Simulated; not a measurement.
# Br4Ru, PBE with spin-orbit coupling: a self-consistent calculation at fixed positions

Program: an electronic-structure code (development build), plane waves with its own PAW datasets. The cell is a known structure type with other elements put in, at an estimated volume. It was generated, and needn't be a real material.

## Input

Lengths are in Å, energies in eV and positions fractional. Keys for the starting density, mixing and convergence are left out.

```yaml
crystal:
  lattice:
    - [4.205842, 4.416426, 0.0]
    - [4.205842, -4.416426, 0.0]
    - [0.0, 0.0, -3.776718]
  atoms:
    - { symbol: Br, position: [0.1894, 0.8106, 0.5] }
    - { symbol: Br, position: [0.8106, 0.1894, 0.5] }
    - { symbol: Ru, position: [0.0, 0.0, 0.0] }
    - { symbol: Br, position: [0.2852, 0.2852, 0.0] }
    - { symbol: Br, position: [0.7148, 0.7148, 0.0] }
kpoints:
  mp_grid: { grid: [3, 3, 5], shift: [0.5, 0.5, 0.5] }
magnetization:
  noncollinear: true
  spin_orbit: true
scf:
  occupations: { method: gaussian, width: 0.0174 }
hamiltonian:
  pseudopotentials: { kind: paw_fr }
  xc: pbe
basis:
  ecutwfc: 420
```

## Result

- Free energy: -17015.4400 eV per cell, -3403.0880 eV per atom (its zero depends on the PAW datasets)
- Energy extrapolated to zero smearing: -17015.4387 eV per cell
- Valence electrons: 44
- k-points at the start of the run: 12
- Spin: spinor wavefunctions, with every site's spin moment under 0.01 μB

Electrons near each atom are the smooth valence density's integral over a sphere (radii in Å: Br 1.40, Ru 1.40). The spheres may overlap, only waves up to 11 Å⁻¹ are summed, and the values aren't ionic charges.

| Atom | Electrons |
|---|---|
| Br 1 | 6.08 |
| Br 2 | 6.08 |
| Ru 3 | 15.13 |
| Br 4 | 6.04 |
| Br 5 | 6.04 |

Long-wave Fourier components of the smooth valence density, as its integral over the cell times exp(-iG·r), in electrons:

| h k l | d, Å | Re | Im |
|---|---|---|---|
| 0 1 0 | 6.091 | 15.6 | 0.00 |
| 1 0 0 | 6.091 | 15.6 | 0.00 |
| 1 -1 0 | 4.416 | 14.9 | 0.00 |
| 1 1 0 | 4.206 | 12.6 | 0.00 |
| 0 0 1 | 3.777 | 11.3 | 0.00 |
| 0 1 1 | 3.210 | 6.41 | 0.00 |
| 0 1 -1 | 3.210 | 6.41 | 0.00 |
| 1 0 1 | 3.210 | 6.41 | 0.00 |
| 1 0 -1 | 3.210 | 6.41 | 0.00 |
| 0 2 0 | 3.046 | 0.34 | 0.00 |
| 2 0 0 | 3.046 | 0.34 | 0.00 |
| 1 -1 1 | 2.870 | 18.1 | 0.00 |
| 1 -1 -1 | 2.870 | 18.1 | 0.00 |
| 1 1 1 | 2.810 | -0.45 | 0.00 |

A later search on this cell and these settings reached a state 31 meV per atom lower, so the state above isn't the ground state.
